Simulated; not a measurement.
# CNPH4, a composed functional: a self-consistent calculation at fixed positions

Program: an electronic-structure code (development build), plane waves with its own PAW datasets. The system is an isolated atom, molecule or cluster in a periodic box.

## Input

Lengths are in Å, energies in eV and positions fractional. Keys for the starting density, mixing and convergence are left out.

```yaml
crystal:
  lattice:
    - [11.603045, 0.0, 0.0]
    - [0.0, 13.173336, 0.0]
    - [0.0, 0.0, 12.48306]
  atoms:
    - { symbol: C, position: [0.502303027, 0.434228976, 0.463250547] }
    - { symbol: "N", position: [0.526502076, 0.531349107, 0.410083748] }
    - { symbol: P, position: [0.554565267, 0.619554266, 0.485476013] }
    - { symbol: H, position: [0.568066868, 0.409632806, 0.508802156] }
    - { symbol: H, position: [0.479568095, 0.380445734, 0.401483264] }
    - { symbol: H, position: [0.431933132, 0.439143049, 0.517722969] }
    - { symbol: H, position: [0.559674457, 0.61438218, 0.598516736] }
kpoints:
  mp_grid: { grid: [1, 1, 1], shift: [0.0, 0.0, 0.0] }
magnetization:
  spin_polarized: false
scf:
  occupations: { method: fermi_dirac, width: 0.0167 }
  lower_state_search: "off"
hamiltonian:
  pseudopotentials: { kind: paw }
  xc: { exchange: pbe, correlation: pbe }
basis:
  ecutwfc: 420
```

## Result

- Free energy: -1452.3708 eV per cell, -207.4815 eV per atom (its zero depends on the PAW datasets)
- Energy extrapolated to zero smearing: -1452.3708 eV per cell
- Valence electrons: 18
- k-points at the start of the run: 1
- Spin: not polarised

Electrons near each atom are the smooth valence density's integral over a sphere (radii in Å: C 1.06, N 1.02, P 1.39, H 0.66). The spheres may overlap, only waves up to 11 Å⁻¹ are summed, and the values aren't ionic charges.

| Atom | Electrons |
|---|---|
| C 1 | 4.83 |
| N 2 | 5.22 |
| P 3 | 5.57 |
| H 4 | 0.99 |
| H 5 | 0.90 |
| H 6 | 0.91 |
| H 7 | 0.76 |

Long-wave Fourier components of the smooth valence density, as its integral over the cell times exp(-iG·r), in electrons:

| h k l | d, Å | Re | Im |
|---|---|---|---|
| 0 1 0 | 13.173 | -15.0 | 1.81 |
| 0 0 1 | 12.483 | -16.0 | -3.94 |
| 1 0 0 | 11.603 | -16.7 | 2.69 |
| 0 1 1 | 9.061 | 13.1 | 2.04 |
| 0 1 -1 | 9.061 | 13.4 | -5.07 |
| 1 1 0 | 8.707 | 12.5 | -3.53 |
| 1 -1 0 | 8.707 | 15.4 | -0.57 |
| 1 0 1 | 8.499 | 15.2 | 1.38 |
| 1 0 -1 | 8.499 | 14.5 | -6.14 |
| 1 1 1 | 7.141 | -11.3 | -0.29 |
| 1 1 -1 | 7.141 | -10.9 | 6.33 |
| 1 -1 1 | 7.141 | -14.1 | -2.94 |
| 1 -1 -1 | 7.141 | -13.1 | 4.07 |
| 0 2 0 | 6.587 | 8.12 | -1.72 |

This state isn't known to be the ground state.
